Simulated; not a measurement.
# Ni3Si2Dy, a composed functional: a self-consistent calculation at fixed positions

Program: an electronic-structure code (development build), plane waves with its own PAW datasets. The cell is a known structure type with other elements put in, at an estimated volume. It was generated, and needn't be a real material.

## Input

Lengths are in Å, energies in eV and positions fractional. Keys for the starting density, mixing and convergence are left out.

```yaml
crystal:
  lattice:
    - [5.41868977, 0.0, 0.0]
    - [-2.70934439, 4.69272472, 0.0]
    - [0.0, 0.0, 3.21484012]
  atoms:
    - { symbol: Ni, position: [0.5, 0.0, 0.5] }
    - { symbol: Ni, position: [0.5, 0.5, 0.5] }
    - { symbol: Ni, position: [0.0, 0.5, 0.5] }
    - { symbol: Si, position: [0.3333, 0.6667, 0.0] }
    - { symbol: Si, position: [0.6666, 0.3333, 0.0] }
    - { symbol: Dy, position: [0.0, 0.0, 0.0] }
kpoints:
  mp_grid: { grid: [4, 4, 6], shift: [0.0, 0.0, 0.0] }
magnetization:
  spin_polarized: false
scf:
  occupations: { method: fermi_dirac }
  lower_state_search: "off"
hamiltonian:
  pseudopotentials: { kind: paw }
  xc: { exchange: { rpbe: 0.86, slater: 0.14 }, correlation: pbe }
basis:
  ecutwfc: 420
```

## Result

- Free energy: -29330.9561 eV per cell, -4888.4927 eV per atom (its zero depends on the PAW datasets)
- Energy extrapolated to zero smearing: -29330.5184 eV per cell
- Valence electrons: 82
- k-points at the start of the run: 28
- Spin: not polarised

Electrons near each atom are the smooth valence density's integral over a sphere (radii in Å: Ni 1.38, Si 1.40, Dy 1.40). The spheres may overlap, only waves up to 11 Å⁻¹ are summed, and the values aren't ionic charges.

| Atom | Electrons |
|---|---|
| Ni 1 | 18.24 |
| Ni 2 | 18.24 |
| Ni 3 | 18.24 |
| Si 4 | 4.07 |
| Si 5 | 4.07 |
| Dy 6 | 17.96 |

Long-wave Fourier components of the smooth valence density, as the integral over the cell of the density times exp(-iG·r), in electrons:

| h k l | d, Å | Re | Im |
|---|---|---|---|
| 0 1 0 | 4.693 | -2.20 | 0.00 |
| 1 0 0 | 4.693 | -2.20 | 0.00 |
| 1 -1 0 | 4.693 | -2.20 | 0.00 |
| 0 0 1 | 3.215 | -26.3 | 0.00 |
| 1 1 0 | 2.709 | 0.21 | 0.00 |
| 1 -2 0 | 2.709 | 0.21 | 0.00 |
| 2 -1 0 | 2.709 | 0.21 | 0.00 |
| 0 1 1 | 2.652 | 23.6 | 0.00 |
| 0 1 -1 | 2.652 | 23.6 | 0.00 |
| 1 0 1 | 2.652 | 23.6 | 0.00 |
| 1 0 -1 | 2.652 | 23.6 | 0.00 |
| 1 -1 1 | 2.652 | 23.6 | 0.00 |
| 1 -1 -1 | 2.652 | 23.6 | 0.00 |
| 0 2 0 | 2.346 | 45.2 | 0.00 |

This state isn't known to be the ground state. Spin polarisation was switched off, and a magnetic state may lie much lower.
